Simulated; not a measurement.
# UYO4, LC-ωPBE: a self-consistent calculation at fixed positions

Program: an electronic-structure code (development build), plane waves with its own PAW datasets. The cell matches entry 1528340 of the Crystallography Open Database, at 1.030 times its volume per atom.

## Input

Lengths are in Å, energies in eV and positions fractional. Keys for the starting density, mixing and convergence are left out.

```yaml
crystal:
  lattice:
    - [2.65213537, 2.84402635, 0.0]
    - [2.65213537, -2.84402635, 0.0]
    - [0.0, 0.0, -5.57392806]
  atoms:
    - { symbol: U, position: [0.0, 0.0, 0.0], spin: 2.0 }
    - { symbol: "Y", position: [0.5, 0.5, 0.5] }
    - { symbol: O, position: [0.5, 0.0, 0.75] }
    - { symbol: O, position: [0.0, 0.5, 0.25] }
    - { symbol: O, position: [0.5, 0.0, 0.25] }
    - { symbol: O, position: [0.0, 0.5, 0.75] }
kpoints:
  mp_grid: { grid: [5, 5, 3], shift: [0, 0, 0] }
magnetization:
  spin_polarized: true
scf:
  occupations: { method: fermi_dirac }
hamiltonian:
  pseudopotentials: { kind: paw }
  xc: lc_wpbe
basis:
  ecutwfc: 420
```

## Result

- Free energy: -20208.1153 eV per cell, -3368.0192 eV per atom (its zero depends on the PAW datasets)
- Energy extrapolated to zero smearing: -20208.1153 eV per cell
- Valence electrons: 49
- k-points at the start of the run: 18
- Spin: collinear
- Total spin moment of the cell: about 1.0 μB

Electrons near each atom are the smooth valence density's integral over a sphere (radii in Å: U 1.40, Y 1.40, O 0.95). The spheres may overlap, only waves up to 11 Å⁻¹ are summed, and the values aren't ionic charges. The spin moments are the program's own, from other spheres that don't overlap.

| Atom | Electrons | Spin moment, μB |
|---|---|---|
| U 1 | 10.50 | 0.95 |
| Y 2 | 8.77 | 0.00 |
| O 3 | 5.71 | -0.02 |
| O 4 | 5.71 | -0.02 |
| O 5 | 5.71 | -0.02 |
| O 6 | 5.71 | -0.02 |

Long-wave Fourier components of the smooth valence density, as the integral over the cell of the density times exp(-iG·r), in electrons:

| h k l | d, Å | Re | Im |
|---|---|---|---|
| 0 0 1 | 5.574 | 1.67 | 0.00 |
| 0 1 0 | 3.879 | 0.73 | 0.00 |
| 1 0 0 | 3.879 | 0.73 | 0.00 |
| 0 1 1 | 3.184 | 11.4 | 0.00 |
| 0 1 -1 | 3.184 | 11.4 | 0.00 |
| 1 0 1 | 3.184 | 11.4 | 0.00 |
| 1 0 -1 | 3.184 | 11.4 | 0.00 |
| 1 -1 0 | 2.844 | -8.04 | 0.00 |
| 0 0 2 | 2.787 | -8.05 | 0.00 |
| 1 1 0 | 2.652 | -8.06 | 0.00 |
| 1 -1 1 | 2.533 | -0.46 | 0.00 |
| 1 -1 -1 | 2.533 | -0.46 | 0.00 |
| 1 1 1 | 2.395 | -0.60 | 0.00 |
| 1 1 -1 | 2.395 | -0.60 | 0.00 |

This state isn't known to be the ground state. An open f shell has many self-consistent states, and a run often ends in a higher one.
